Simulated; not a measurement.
# Pr4O4I4, PBE: a self-consistent calculation at fixed positions

Program: an electronic-structure code (development build), plane waves with its own PAW datasets. The cell is strained, with displaced atoms. It was generated, and needn't be a real material.

## Input

Lengths are in Å, energies in eV and positions fractional. Keys for the starting density, mixing and convergence are left out.

```yaml
crystal:
  lattice:
    - [8.208226, 0.018803, 0.011313]
    - [0.009402, 4.12299, -0.00214]
    - [0.012683, -0.004798, 9.219016]
  atoms:
    - { symbol: Pr, position: [0.990368, 0.468421, 0.136792] }
    - { symbol: Pr, position: [0.482855, 0.50008, 0.112811] }
    - { symbol: Pr, position: [0.236727, 0.970703, 0.851073] }
    - { symbol: Pr, position: [0.72182, 0.068013, 0.860054] }
    - { symbol: O, position: [0.999853, 0.007788, 0.968825] }
    - { symbol: O, position: [0.446079, 0.986205, 0.985294] }
    - { symbol: O, position: [0.203595, 0.427087, 0.995166] }
    - { symbol: O, position: [0.697449, 0.56886, 0.003302] }
    - { symbol: I, position: [0.987101, 0.560621, 0.666958] }
    - { symbol: I, position: [0.45039, 0.412161, 0.663264] }
    - { symbol: I, position: [0.234003, 0.05938, 0.323268] }
    - { symbol: I, position: [0.773551, 0.077987, 0.317039] }
kpoints:
  mp_grid: { grid: [3, 5, 2], shift: [0.5, 0.0, 0.5] }
magnetization:
  spin_polarized: false
scf:
  occupations: { method: fermi_dirac }
  lower_state_search: "off"
hamiltonian:
  pseudopotentials: { kind: paw }
  xc: pbe
basis:
  ecutwfc: 420
```

## Result

- Free energy: -60076.5779 eV per cell, -5006.3815 eV per atom (its zero depends on the PAW datasets)
- Energy extrapolated to zero smearing: -60075.6317 eV per cell
- Valence electrons: 144
- k-points at the start of the run: 15
- Spin: not polarised

Electrons near each atom are the smooth valence density's integral over a sphere (radii in Å: Pr 1.40, O 0.95, I 1.40). The spheres may overlap, only waves up to 11 Å⁻¹ are summed, and the values aren't ionic charges.

| Atom | Electrons |
|---|---|
| Pr 1 | 10.47 |
| Pr 2 | 10.59 |
| Pr 3 | 10.60 |
| Pr 4 | 10.37 |
| O 5 | 5.63 |
| O 6 | 5.71 |
| O 7 | 5.67 |
| O 8 | 5.71 |
| I 9 | 15.14 |
| I 10 | 15.17 |
| I 11 | 15.15 |
| I 12 | 15.17 |

Long-wave Fourier components of the smooth valence density, as its integral over the cell times exp(-iG·r), in electrons:

| h k l | d, Å | Re | Im |
|---|---|---|---|
| 0 0 1 | 9.219 | 24.2 | 2.31 |
| 1 0 0 | 8.208 | 3.80 | -6.39 |
| 1 0 1 | 6.139 | 0.43 | -3.42 |
| 1 0 -1 | 6.122 | -6.94 | 3.92 |
| 0 0 2 | 4.609 | -12.7 | 0.06 |
| 0 1 0 | 4.123 | 0.73 | -15.9 |
| 2 0 0 | 4.104 | -0.52 | 6.40 |
| 1 0 2 | 4.024 | -6.73 | 2.12 |
| 1 0 -2 | 4.014 | -3.76 | -3.14 |
| 0 1 -1 | 3.765 | 8.05 | 18.9 |
| 0 1 1 | 3.762 | -6.65 | -12.4 |
| 2 0 1 | 3.753 | -1.12 | 11.6 |
| 2 0 -1 | 3.745 | 3.44 | -28.1 |
| 1 1 0 | 3.691 | 0.60 | 5.92 |

This state isn't known to be the ground state.
